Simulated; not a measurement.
# Tb2O4, r2SCAN: a self-consistent calculation at fixed positions

Program: an electronic-structure code (development build), plane waves with its own PAW datasets. The cell is a known structure type with other elements put in, at an estimated volume. It was generated, and needn't be a real material.

## Input

Lengths are in Å, energies in eV and positions fractional. Keys for the starting density, mixing and convergence are left out.

```yaml
crystal:
  lattice:
    - [2.5738503, 2.5738503, 0.0]
    - [-2.5738503, 2.5738503, 0.0]
    - [0.0, 0.0, 5.14770061]
  atoms:
    - { symbol: Tb, position: [0.0, 0.0, 0.0], spin: 7.0 }
    - { symbol: Tb, position: [0.5, 0.5, 0.5], spin: -7.0 }
    - { symbol: O, position: [0.5, 0.0, 0.25] }
    - { symbol: O, position: [0.0, 0.5, 0.75] }
    - { symbol: O, position: [0.5, 0.0, 0.75] }
    - { symbol: O, position: [0.0, 0.5, 0.25] }
kpoints:
  mp_grid: { grid: [5, 5, 4], shift: [0.0, 0.0, 0.5] }
magnetization:
  spin_polarized: true
scf:
  occupations: { method: fermi_dirac, width: 0.016 }
hamiltonian:
  pseudopotentials: { kind: paw }
  xc: r2scan
basis:
  ecutwfc: 500
```

## Result

- Free energy: -22197.8473 eV per cell, -3699.6412 eV per atom (its zero depends on the PAW datasets)
- Energy extrapolated to zero smearing: -22197.8473 eV per cell
- Valence electrons: 62
- k-points at the start of the run: 12
- Spin: collinear
- Total spin moment of the cell: about 0.0 μB

Electrons near each atom are the smooth valence density's integral over a sphere (radii in Å: Tb 1.40, O 0.95). The spheres may overlap, only waves up to 11 Å⁻¹ are summed, and the values aren't ionic charges. The spin moments are the program's own, from other spheres that don't overlap.

| Atom | Electrons | Spin moment, μB |
|---|---|---|
| Tb 1 | 16.98 | 6.42 |
| Tb 2 | 16.98 | -6.42 |
| O 3 | 5.80 | 0.00 |
| O 4 | 5.80 | 0.00 |
| O 5 | 5.80 | 0.00 |
| O 6 | 5.80 | 0.00 |

Long-wave Fourier components of the smooth valence density, as its integral over the cell times exp(-iG·r), in electrons:

| h k l | d, Å | Re | Im |
|---|---|---|---|
| 0 1 1 | 2.972 | 22.6 | 0.00 |
| 0 1 -1 | 2.972 | 22.6 | 0.00 |
| 1 0 1 | 2.972 | 22.6 | 0.00 |
| 1 0 -1 | 2.972 | 22.6 | 0.00 |
| 0 0 2 | 2.574 | 3.57 | 0.00 |
| 1 1 0 | 2.574 | 3.58 | 0.00 |
| 1 -1 0 | 2.574 | 3.58 | 0.00 |
| 1 1 2 | 1.820 | 23.5 | 0.00 |
| 1 1 -2 | 1.820 | 23.5 | 0.00 |
| 1 -1 2 | 1.820 | 23.5 | 0.00 |
| 1 -1 -2 | 1.820 | 23.5 | 0.00 |
| 0 2 0 | 1.820 | 23.5 | 0.00 |
| 2 0 0 | 1.820 | 23.5 | 0.00 |
| 0 1 3 | 1.552 | 9.61 | 0.00 |

This state isn't known to be the ground state. An open f shell has many self-consistent states, and a run often ends in a higher one.
